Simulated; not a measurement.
# NaSbCs2Cl6, r2SCAN: a self-consistent calculation at fixed positions

Program: an electronic-structure code (development build), plane waves with its own PAW datasets. The cell is a known structure type with other elements put in, then strained and with its atoms displaced. It was generated, and needn't be a real material.

## Input

Lengths are in Å, energies in eV and positions fractional. Keys for the starting density, mixing and convergence are left out.

```yaml
crystal:
  lattice:
    - [-0.032487, 5.463104, 5.505269]
    - [5.430585, 0.00127, 5.471512]
    - [5.458235, 5.456997, -0.02638]
  atoms:
    - { symbol: Na, position: [0.023645, 0.95232, 0.989431] }
    - { symbol: Sb, position: [0.47008, 0.518908, 0.492653] }
    - { symbol: Cs, position: [0.252828, 0.22257, 0.237528] }
    - { symbol: Cs, position: [0.752007, 0.751796, 0.767457] }
    - { symbol: Cl, position: [0.785323, 0.252382, 0.202156] }
    - { symbol: Cl, position: [0.235815, 0.7867, 0.230874] }
    - { symbol: Cl, position: [0.26414, 0.71257, 0.770142] }
    - { symbol: Cl, position: [0.732557, 0.228658, 0.7477] }
    - { symbol: Cl, position: [0.253747, 0.231387, 0.770973] }
    - { symbol: Cl, position: [0.792494, 0.742111, 0.247395] }
kpoints:
  mp_grid: { grid: [3, 3, 3], shift: [0.5, 0.5, 0.0] }
magnetization:
  spin_polarized: false
scf:
  occupations: { method: gaussian, width: 0.0243 }
  lower_state_search: "off"
hamiltonian:
  pseudopotentials: { kind: paw }
  xc: r2scan
basis:
  ecutwfc: 500
```

## Result

- Free energy: -25877.5321 eV per cell, -2587.7532 eV per atom (its zero depends on the PAW datasets)
- Energy extrapolated to zero smearing: -25877.5321 eV per cell
- Valence electrons: 84
- k-points at the start of the run: 14
- Spin: not polarised

Electrons near each atom are the smooth valence density's integral over a sphere (radii in Å: Na 1.40, Sb 1.40, Cs 1.40, Cl 1.28). The spheres may overlap, only waves up to 11 Å⁻¹ are summed, and the values aren't ionic charges.

| Atom | Electrons |
|---|---|
| Na 1 | 8.42 |
| Sb 2 | 12.59 |
| Cs 3 | 6.67 |
| Cs 4 | 6.67 |
| Cl 5 | 6.17 |
| Cl 6 | 6.21 |
| Cl 7 | 6.22 |
| Cl 8 | 6.18 |
| Cl 9 | 6.17 |
| Cl 10 | 6.19 |

Long-wave Fourier components of the smooth valence density, as its integral over the cell times exp(-iG·r), in electrons:

| h k l | d, Å | Re | Im |
|---|---|---|---|
| 1 0 0 | 6.348 | -2.30 | -3.65 |
| 0 0 1 | 6.339 | 0.83 | 0.02 |
| 1 1 1 | 6.298 | -7.54 | -0.16 |
| 0 1 0 | 6.296 | -2.50 | 3.59 |
| 1 1 0 | 5.501 | 18.9 | 2.01 |
| 0 1 1 | 5.460 | 19.1 | -0.59 |
| 1 0 1 | 5.459 | 18.7 | -2.53 |
| 1 0 -1 | 3.897 | 17.6 | 3.27 |
| 2 1 1 | 3.878 | 17.2 | 3.27 |
| 0 1 -1 | 3.873 | 16.5 | 0.78 |
| 1 -1 0 | 3.862 | 16.0 | -1.92 |
| 1 1 2 | 3.859 | 16.6 | -0.58 |
| 1 2 1 | 3.854 | 15.4 | 4.24 |
| 2 1 0 | 3.324 | -4.60 | -2.60 |

This state isn't known to be the ground state.
